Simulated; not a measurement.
# Ba2O9Nb5, PBE: a self-consistent calculation at fixed positions

Program: an electronic-structure code (development build), plane waves with its own PAW datasets. The cell is strained, with displaced atoms. It was generated, and needn't be a real material.

## Input

Lengths are in Å, energies in eV and positions fractional. Keys for the starting density, mixing and convergence are left out.

```yaml
crystal:
  lattice:
    - [4.288631, -0.150612, 0.103915]
    - [-0.150612, 3.907116, -0.055766]
    - [0.304595, -0.163461, 12.531371]
  atoms:
    - { symbol: Ba, position: [0.983672, 0.993937, 0.171742] }
    - { symbol: Ba, position: [0.996298, 0.019219, 0.834553] }
    - { symbol: O, position: [0.503051, 0.468468, 0.1615] }
    - { symbol: O, position: [0.498376, 0.507594, 0.845873] }
    - { symbol: O, position: [0.986289, 0.011974, 0.49253] }
    - { symbol: Nb, position: [0.010195, 0.487536, 0.497827] }
    - { symbol: Nb, position: [0.475349, 0.002313, 0.503484] }
    - { symbol: O, position: [0.504783, 0.02297, 0.00658] }
    - { symbol: O, position: [0.002513, 0.48217, 0.004527] }
    - { symbol: Nb, position: [0.507034, 0.511065, 0.996198] }
    - { symbol: O, position: [0.511419, 0.98942, 0.334157] }
    - { symbol: O, position: [0.004882, 0.482758, 0.332636] }
    - { symbol: O, position: [0.498954, 0.983507, 0.663949] }
    - { symbol: O, position: [0.012808, 0.495169, 0.664669] }
    - { symbol: Nb, position: [0.459836, 0.547772, 0.336222] }
    - { symbol: Nb, position: [0.50981, 0.51936, 0.65642] }
kpoints:
  mp_grid: { grid: [4, 5, 2], shift: [0.5, 0.0, 0.0] }
magnetization:
  spin_polarized: false
scf:
  occupations: { method: methfessel_paxton, width: 0.0743 }
  lower_state_search: "off"
hamiltonian:
  pseudopotentials: { kind: paw }
  xc: pbe
basis:
  ecutwfc: 420
```

## Result

- Free energy: -39782.0207 eV per cell, -2486.3763 eV per atom (its zero depends on the PAW datasets)
- Energy extrapolated to zero smearing: -39782.0200 eV per cell
- Valence electrons: 139
- k-points at the start of the run: 20
- Spin: not polarised

Electrons near each atom are the smooth valence density's integral over a sphere (radii in Å: Ba 1.40, O 0.95, Nb 1.40). The spheres may overlap, only waves up to 11 Å⁻¹ are summed, and the values aren't ionic charges.

| Atom | Electrons |
|---|---|
| Ba 1 | 7.41 |
| Ba 2 | 7.40 |
| O 3 | 5.68 |
| O 4 | 5.73 |
| O 5 | 5.91 |
| Nb 6 | 12.24 |
| Nb 7 | 11.97 |
| O 8 | 5.80 |
| O 9 | 5.67 |
| Nb 10 | 12.05 |
| O 11 | 5.95 |
| O 12 | 5.78 |
| O 13 | 5.91 |
| O 14 | 5.73 |
| Nb 15 | 12.37 |
| Nb 16 | 12.06 |

Long-wave Fourier components of the smooth valence density, as the integral over the cell of the density times exp(-iG·r), in electrons:

| h k l | d, Å | Re | Im |
|---|---|---|---|
| 0 0 1 | 12.517 | -16.3 | -1.03 |
| 0 0 2 | 6.259 | 17.2 | -0.11 |
| 1 0 0 | 4.276 | -21.2 | -2.35 |
| 0 0 3 | 4.172 | 13.1 | 2.11 |
| 1 0 1 | 4.106 | -5.91 | 2.66 |
| 1 0 -1 | 3.990 | -3.48 | 3.98 |
| 0 1 0 | 3.898 | -20.5 | 0.65 |
| 0 1 -1 | 3.749 | -5.25 | -1.77 |
| 0 1 1 | 3.696 | -4.64 | -2.45 |
| 1 0 2 | 3.611 | 4.57 | 0.89 |
| 1 0 -2 | 3.456 | 0.63 | -1.78 |
| 0 1 -2 | 3.346 | 4.06 | -2.65 |
| 0 1 2 | 3.273 | 1.66 | -2.74 |
| 0 0 4 | 3.129 | 6.84 | -0.14 |

This state isn't known to be the ground state.
